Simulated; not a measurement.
# RuHg, PBE: a self-consistent calculation at fixed positions

Program: an electronic-structure code (development build), plane waves with its own PAW datasets. The cell is a known structure type with other elements put in, then strained and with its atoms displaced. It was generated, and needn't be a real material.

## Input

Lengths are in Å, energies in eV and positions fractional. Keys for the starting density, mixing and convergence are left out.

```yaml
crystal:
  lattice:
    - [3.562252, 0.010502, 0.055563]
    - [0.010502, 3.567846, 0.02216]
    - [0.055563, 0.02216, 3.564006]
  atoms:
    - { symbol: Ru, position: [0.474441, 0.510982, 0.480422] }
    - { symbol: Hg, position: [0.002338, 0.017845, 0.968703] }
kpoints:
  mp_grid: { grid: [5, 5, 5], shift: [0.5, 0.0, 0.0] }
magnetization:
  spin_polarized: false
scf:
  occupations: { method: fermi_dirac }
  lower_state_search: "off"
hamiltonian:
  pseudopotentials: { kind: paw }
  xc: pbe
basis:
  ecutwfc: 420
```

## Result

- Free energy: -19689.7565 eV per cell, -9844.8782 eV per atom (its zero depends on the PAW datasets)
- Energy extrapolated to zero smearing: -19689.6762 eV per cell
- Valence electrons: 36
- k-points at the start of the run: 63
- Spin: not polarised

Electrons near each atom are the smooth valence density's integral over a sphere (radii in Å: Ru 1.40, Hg 1.40). The spheres may overlap, only waves up to 11 Å⁻¹ are summed, and the values aren't ionic charges.

| Atom | Electrons |
|---|---|
| Ru 1 | 14.58 |
| Hg 2 | 18.48 |

Long-wave Fourier components of the smooth valence density, as its integral over the cell times exp(-iG·r), in electrons:

| h k l | d, Å | Re | Im |
|---|---|---|---|
| 0 1 0 | 3.568 | 3.07 | -0.83 |
| 0 0 1 | 3.562 | 2.94 | 1.42 |
| 1 0 0 | 3.561 | 3.27 | -1.98 |
| 1 0 1 | 2.559 | 18.4 | 4.22 |
| 0 1 1 | 2.537 | 18.6 | 1.33 |
| 1 1 0 | 2.527 | 18.5 | -0.60 |
| 1 -1 0 | 2.513 | 18.2 | 2.84 |
| 0 1 -1 | 2.506 | 17.8 | -4.70 |
| 1 0 -1 | 2.480 | 18.0 | -1.87 |
| 1 1 1 | 2.092 | 2.17 | -0.76 |
| 1 -1 1 | 2.067 | 2.04 | 0.24 |
| 1 -1 -1 | 2.041 | 1.98 | -1.44 |
| 1 1 -1 | 2.032 | 1.57 | -2.34 |
| 0 2 0 | 1.784 | 10.9 | -2.07 |

This state isn't known to be the ground state.
